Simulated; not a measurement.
# Pd6Mn2, a composed functional: a self-consistent calculation at fixed positions

Program: an electronic-structure code (development build), plane waves with its own PAW datasets. The cell matches entry 1523902 of the Crystallography Open Database, at 0.975 times its volume per atom.

## Input

Lengths are in Å, energies in eV and positions fractional. Keys for the starting density, mixing and convergence are left out.

```yaml
crystal:
  lattice:
    - [0.0, 3.879777, 0.0]
    - [3.879777, 0.0, 0.0]
    - [1.939888, 1.939888, -7.682216]
  atoms:
    - { symbol: Pd, position: [0.75, 0.25, 0.5] }
    - { symbol: Pd, position: [0.25, 0.75, 0.5] }
    - { symbol: Pd, position: [0.5, 0.0, 0.0] }
    - { symbol: Pd, position: [0.0, 0.5, 0.0] }
    - { symbol: Pd, position: [0.3745, 0.3745, 0.251] }
    - { symbol: Pd, position: [0.6255, 0.6255, 0.749] }
    - { symbol: Mn, position: [0.12465, 0.12465, 0.7507] }
    - { symbol: Mn, position: [0.87535, 0.87535, 0.2493] }
kpoints:
  mp_grid: { grid: [3, 3, 2], shift: [0, 0, 0] }
magnetization:
  spin_polarized: false
scf:
  occupations: { method: gaussian, width: 0.0742 }
hamiltonian:
  pseudopotentials: { kind: paw }
  xc: { preset: r2scan0, exx: 0.127 }
basis:
  ecutwfc: 500
```

## Result

The hybrid ran on the mesh above. Its free energy and density were then corrected to a 5×5×3 mesh, by adding the change that an r2SCAN run showed between the two meshes.

- Free energy: -49712.3384 eV per cell, -6214.0423 eV per atom (its zero depends on the PAW datasets)
- Valence electrons: 138
- k-points at the start of the run: 8
- Spin: not polarised

Electrons near each atom are the smooth valence density's integral over a sphere (radii in Å: Pd 1.40, Mn 1.40). The spheres may overlap, only waves up to 11 Å⁻¹ are summed, and the values aren't ionic charges.

| Atom | Electrons |
|---|---|
| Pd 1 | 17.44 |
| Pd 2 | 17.44 |
| Pd 3 | 17.44 |
| Pd 4 | 17.44 |
| Pd 5 | 17.46 |
| Pd 6 | 17.46 |
| Mn 7 | 14.29 |
| Mn 8 | 14.29 |

Long-wave Fourier components of the smooth valence density, as its integral over the cell times exp(-iG·r), in electrons:

| h k l | d, Å | Re | Im |
|---|---|---|---|
| 0 0 1 | 7.682 | -0.10 | 0.00 |
| 0 0 2 | 3.841 | 3.83 | 0.00 |
| 0 1 1 | 3.762 | -2.60 | 0.00 |
| 1 0 1 | 3.762 | -2.60 | 0.00 |
| 0 1 0 | 3.762 | -2.60 | 0.00 |
| 1 0 0 | 3.762 | -2.60 | 0.00 |
| 0 1 2 | 3.093 | 2.25 | 0.00 |
| 0 1 -1 | 3.093 | 2.25 | 0.00 |
| 1 0 2 | 3.093 | 2.25 | 0.00 |
| 1 0 -1 | 3.093 | 2.25 | 0.00 |
| 1 1 1 | 2.743 | -2.10 | 0.00 |
| 1 -1 0 | 2.743 | -2.11 | 0.00 |
| 1 1 0 | 2.584 | -0.06 | 0.00 |
| 1 1 2 | 2.584 | -0.06 | 0.00 |

This state isn't known to be the ground state.
